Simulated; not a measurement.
# Ge2Cr2Yb, PBE: a self-consistent calculation at fixed positions

Program: an electronic-structure code (development build), plane waves with its own PAW datasets. The cell is a known structure type with other elements put in, at an estimated volume. It was generated, and needn't be a real material.

## Input

Lengths are in Å, energies in eV and positions fractional. Keys for the starting density, mixing and convergence are left out.

```yaml
crystal:
  lattice:
    - [0.0, 3.96265355, 0.0]
    - [3.96265355, 0.0, 0.0]
    - [1.98132677, 1.98132677, -5.36142206]
  atoms:
    - { symbol: Ge, position: [0.3863, 0.3863, 0.2274] }
    - { symbol: Ge, position: [0.6137, 0.6137, 0.7726] }
    - { symbol: Cr, position: [0.75, 0.25, 0.5] }
    - { symbol: Cr, position: [0.25, 0.75, 0.5] }
    - { symbol: Yb, position: [0.0, 0.0, 0.0] }
kpoints:
  mp_grid: { grid: [5, 5, 4], shift: [0.0, 0.0, 0.5] }
magnetization:
  spin_polarized: true
scf:
  occupations: { method: fermi_dirac }
hamiltonian:
  pseudopotentials: { kind: paw }
  xc: pbe
basis:
  ecutwfc: 420
```

## Result

- Free energy: -29141.8107 eV per cell, -5828.3621 eV per atom (its zero depends on the PAW datasets)
- Energy extrapolated to zero smearing: -29141.7133 eV per cell
- Valence electrons: 80
- k-points at the start of the run: 50 (the crystal's symmetry wasn't imposed)
- Spin: collinear
- Total spin moment of the cell: about 0.0 μB

Electrons near each atom are the smooth valence density's integral over a sphere (radii in Å: Ge 1.40, Cr 1.40, Yb 1.40). The spheres may overlap, only waves up to 11 Å⁻¹ are summed, and the values aren't ionic charges. The spin moments are the program's own, from other spheres that don't overlap.

| Atom | Electrons | Spin moment, μB |
|---|---|---|
| Ge 1 | 13.43 | 0.00 |
| Ge 2 | 13.43 | 0.00 |
| Cr 3 | 13.53 | -2.15 |
| Cr 4 | 13.53 | 2.15 |
| Yb 5 | 22.07 | 0.00 |

Long-wave Fourier components of the smooth valence density, as its integral over the cell times exp(-iG·r), in electrons:

| h k l | d, Å | Re | Im |
|---|---|---|---|
| 0 0 1 | 5.361 | -0.09 | 0.00 |
| 0 1 0 | 3.717 | 2.02 | 0.00 |
| 1 0 0 | 3.717 | 2.02 | 0.00 |
| 0 1 1 | 3.717 | 2.02 | 0.00 |
| 1 0 1 | 3.717 | 2.02 | 0.00 |
| 1 1 1 | 2.802 | 16.5 | 0.00 |
| 1 -1 0 | 2.802 | 16.5 | 0.00 |
| 0 0 2 | 2.681 | 15.0 | 0.00 |
| 0 1 -1 | 2.654 | 24.9 | 0.00 |
| 1 0 -1 | 2.654 | 24.9 | 0.00 |
| 0 1 2 | 2.654 | 24.9 | 0.00 |
| 1 0 2 | 2.654 | 24.9 | 0.00 |
| 1 1 0 | 2.483 | 33.1 | 0.00 |
| 1 -1 1 | 2.483 | 33.1 | 0.00 |

This state isn't known to be the ground state.
